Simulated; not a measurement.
# Al2Re4K4, a composed functional: a self-consistent calculation at fixed positions

Program: an electronic-structure code (development build), plane waves with its own PAW datasets. The cell is a known structure type with other elements put in, at an estimated volume. It was generated, and needn't be a real material.

## Input

Lengths are in Å, energies in eV and positions fractional. Keys for the starting density, mixing and convergence are left out.

```yaml
crystal:
  lattice:
    - [7.37561837, 0.0, 0.0]
    - [0.0, 7.37561837, 0.0]
    - [0.0, 0.0, 4.60744424]
  atoms:
    - { symbol: Al, position: [0.0, 0.0, 0.0] }
    - { symbol: Al, position: [0.5, 0.5, 0.0] }
    - { symbol: Re, position: [0.376, 0.876, 0.0] }
    - { symbol: Re, position: [0.124, 0.376, 0.0] }
    - { symbol: Re, position: [0.624, 0.124, 0.0] }
    - { symbol: Re, position: [0.876, 0.624, 0.0] }
    - { symbol: K, position: [0.17689, 0.67689, 0.5] }
    - { symbol: K, position: [0.32311, 0.17689, 0.5] }
    - { symbol: K, position: [0.82311, 0.32311, 0.5] }
    - { symbol: K, position: [0.67689, 0.82311, 0.5] }
kpoints:
  mp_grid: { grid: [3, 3, 4], shift: [0.5, 0.5, 0.0] }
magnetization:
  spin_polarized: false
scf:
  occupations: { method: cold, width: 0.1077 }
  lower_state_search: "off"
hamiltonian:
  pseudopotentials: { kind: paw }
  xc: { exchange: r2scan, correlation: pbesol }
basis:
  ecutwfc: 500
```

## Result

- Free energy: -50824.7116 eV per cell, -5082.4712 eV per atom (its zero depends on the PAW datasets)
- Energy extrapolated to zero smearing: -50824.7113 eV per cell
- Valence electrons: 102
- k-points at the start of the run: 9
- Spin: not polarised

Electrons near each atom are the smooth valence density's integral over a sphere (radii in Å: Al 1.40, Re 1.40, K 1.40). The spheres may overlap, only waves up to 11 Å⁻¹ are summed, and the values aren't ionic charges.

| Atom | Electrons |
|---|---|
| Al 1 | 1.89 |
| Al 2 | 1.89 |
| Re 3 | 13.37 |
| Re 4 | 13.37 |
| Re 5 | 13.37 |
| Re 6 | 13.37 |
| K 7 | 7.99 |
| K 8 | 7.99 |
| K 9 | 7.99 |
| K 10 | 7.99 |

Long-wave Fourier components of the smooth valence density, as its integral over the cell times exp(-iG·r), in electrons:

| h k l | d, Å | Re | Im |
|---|---|---|---|
| 1 1 0 | 5.215 | -27.0 | 0.00 |
| 1 -1 0 | 5.215 | -27.0 | 0.00 |
| 0 0 1 | 4.607 | 22.0 | 0.00 |
| 0 2 0 | 3.688 | -11.7 | 0.00 |
| 2 0 0 | 3.688 | -11.7 | 0.00 |
| 1 1 1 | 3.453 | -12.9 | 0.00 |
| 1 1 -1 | 3.453 | -12.9 | 0.00 |
| 1 -1 1 | 3.453 | -12.9 | 0.00 |
| 1 -1 -1 | 3.453 | -12.9 | 0.00 |
| 1 2 0 | 3.299 | 9.69 | 0.00 |
| 1 -2 0 | 3.299 | -9.69 | 0.00 |
| 2 1 0 | 3.299 | -9.69 | 0.00 |
| 2 -1 0 | 3.299 | 9.69 | 0.00 |
| 0 2 1 | 2.879 | 13.3 | 0.00 |

This state isn't known to be the ground state.
